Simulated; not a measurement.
# SrMgO6C2, r2SCAN: a self-consistent calculation at fixed positions

Program: an electronic-structure code (development build), plane waves with its own PAW datasets. The cell is a known structure type with other elements put in, at an estimated volume. It was generated, and needn't be a real material.

## Input

Lengths are in Å, energies in eV and positions fractional. Keys for the starting density, mixing and convergence are left out.

```yaml
crystal:
  lattice:
    - [2.505928, 4.340387, 0.0]
    - [-2.505928, 4.340387, 0.0]
    - [0.0, -2.893591, 5.586083]
  atoms:
    - { symbol: Sr, position: [0.5, 0.5, 0.5] }
    - { symbol: Mg, position: [0.0, 0.0, 0.0] }
    - { symbol: O, position: [0.11145, 0.11147, 0.77328] }
    - { symbol: O, position: [0.55036, 0.11145, 0.77328] }
    - { symbol: O, position: [0.11147, 0.55036, 0.77328] }
    - { symbol: O, position: [0.44964, 0.88853, 0.22672] }
    - { symbol: O, position: [0.88853, 0.88855, 0.22672] }
    - { symbol: O, position: [0.88855, 0.44964, 0.22672] }
    - { symbol: C, position: [0.2606, 0.2606, 0.7818] }
    - { symbol: C, position: [0.7394, 0.7394, 0.2182] }
kpoints:
  mp_grid: { grid: [4, 4, 3], shift: [0.5, 0.5, 0.5] }
magnetization:
  spin_polarized: false
scf:
  occupations: { method: fermi_dirac, width: 0.0143 }
  lower_state_search: "off"
hamiltonian:
  pseudopotentials: { kind: paw }
  xc: r2scan
basis:
  ecutwfc: 500
```

## Result

- Free energy: -9403.4825 eV per cell, -940.3482 eV per atom (its zero depends on the PAW datasets)
- Energy extrapolated to zero smearing: -9403.4825 eV per cell
- Valence electrons: 64
- k-points at the start of the run: 16
- Spin: not polarised

Electrons near each atom are the smooth valence density's integral over a sphere (radii in Å: Sr 1.40, Mg 1.40, O 0.95, C 1.06). The spheres may overlap, only waves up to 11 Å⁻¹ are summed, and the values aren't ionic charges.

| Atom | Electrons |
|---|---|
| Sr 1 | 7.87 |
| Mg 2 | 9.59 |
| O 3 | 6.04 |
| O 4 | 6.04 |
| O 5 | 6.04 |
| O 6 | 6.04 |
| O 7 | 6.04 |
| O 8 | 6.04 |
| C 9 | 6.14 |
| C 10 | 6.14 |

Long-wave Fourier components of the smooth valence density, as the integral over the cell of the density times exp(-iG·r), in electrons:

| h k l | d, Å | Re | Im |
|---|---|---|---|
| 0 0 1 | 5.586 | 7.35 | 0.00 |
| 0 1 0 | 4.202 | 7.51 | 0.00 |
| 1 1 -1 | 4.202 | 7.51 | 0.00 |
| 1 0 0 | 4.202 | 7.51 | 0.00 |
| 0 1 -1 | 3.854 | -0.28 | 0.00 |
| 1 0 -1 | 3.854 | -0.28 | 0.00 |
| 1 1 0 | 3.854 | -0.28 | 0.00 |
| 0 1 1 | 3.014 | 25.1 | 0.00 |
| 1 1 -2 | 3.014 | 25.1 | 0.00 |
| 1 0 1 | 3.014 | 25.1 | 0.00 |
| 0 0 2 | 2.793 | -17.1 | 0.00 |
| 0 1 -2 | 2.653 | -5.30 | 0.00 |
| 1 0 -2 | 2.653 | -5.30 | 0.00 |
| 1 1 1 | 2.653 | -5.30 | 0.00 |

This state isn't known to be the ground state.
